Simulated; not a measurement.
# F6CuGe, r2SCAN: a self-consistent calculation at fixed positions

Program: an electronic-structure code (development build), plane waves with its own PAW datasets. The cell is a known structure type with other elements put in, then strained and with its atoms displaced. It was generated, and needn't be a real material.

## Input

Lengths are in Å, energies in eV and positions fractional. Keys for the starting density, mixing and convergence are left out.

```yaml
crystal:
  lattice:
    - [2.45097, 4.320367, 0.091582]
    - [-2.506179, 4.352242, 0.074733]
    - [-2.472646, 1.547595, 4.496997]
  atoms:
    - { symbol: F, position: [0.421071, 0.572338, 0.237393] }
    - { symbol: F, position: [0.012024, 0.139265, 0.265067] }
    - { symbol: F, position: [0.826769, 0.754112, 0.28727] }
    - { symbol: F, position: [0.579513, 0.460932, 0.741427] }
    - { symbol: F, position: [0.952004, 0.855561, 0.725163] }
    - { symbol: F, position: [0.209818, 0.261632, 0.76003] }
    - { symbol: Cu, position: [0.472716, 0.028834, 0.460445], spin: 1.0 }
    - { symbol: Ge, position: [0.035558, 0.931785, 0.02301] }
kpoints:
  mp_grid: { grid: [5, 5, 4], shift: [0.5, 0.5, 0.5] }
magnetization:
  spin_polarized: true
scf:
  occupations: { method: fermi_dirac }
hamiltonian:
  pseudopotentials: { kind: paw }
  xc: r2scan
basis:
  ecutwfc: 500
```

## Result

- Free energy: -15789.9767 eV per cell, -1973.7471 eV per atom (its zero depends on the PAW datasets)
- Energy extrapolated to zero smearing: -15789.9480 eV per cell
- Valence electrons: 75
- k-points at the start of the run: 50
- Spin: collinear
- Total spin moment of the cell: about 1.0 μB

Electrons near each atom are the smooth valence density's integral over a sphere (radii in Å: F 0.96, Cu 1.40, Ge 1.40). The spheres may overlap, only waves up to 11 Å⁻¹ are summed, and the values aren't ionic charges. The spin moments are the program's own, from other spheres that don't overlap.

| Atom | Electrons | Spin moment, μB |
|---|---|---|
| F 1 | 6.79 | 0.03 |
| F 2 | 6.69 | 0.02 |
| F 3 | 6.73 | 0.02 |
| F 4 | 6.63 | 0.12 |
| F 5 | 6.67 | 0.01 |
| F 6 | 6.63 | 0.06 |
| Cu 7 | 17.73 | 0.74 |
| Ge 8 | 13.91 | 0.00 |

Long-wave Fourier components of the smooth valence density, as its integral over the cell times exp(-iG·r), in electrons:

| h k l | d, Å | Re | Im |
|---|---|---|---|
| 0 0 1 | 4.475 | -7.27 | -5.37 |
| 0 1 1 | 4.134 | 0.15 | -1.22 |
| 1 0 0 | 4.107 | 0.46 | -4.21 |
| 1 1 0 | 4.079 | 1.01 | 3.60 |
| 1 1 1 | 3.706 | 20.8 | 0.86 |
| 0 1 0 | 3.616 | 20.5 | 2.72 |
| 1 0 -1 | 3.568 | 20.2 | -2.58 |
| 1 0 1 | 2.674 | 21.4 | -0.80 |
| 0 1 2 | 2.669 | 25.6 | 5.90 |
| 1 1 -1 | 2.606 | 25.4 | 0.62 |
| 1 2 1 | 2.510 | 5.78 | 6.21 |
| 2 1 0 | 2.482 | 10.4 | 5.17 |
| 1 -1 -1 | 2.478 | 9.06 | -3.24 |
| 1 1 2 | 2.323 | -7.15 | -10.9 |

This state isn't known to be the ground state.
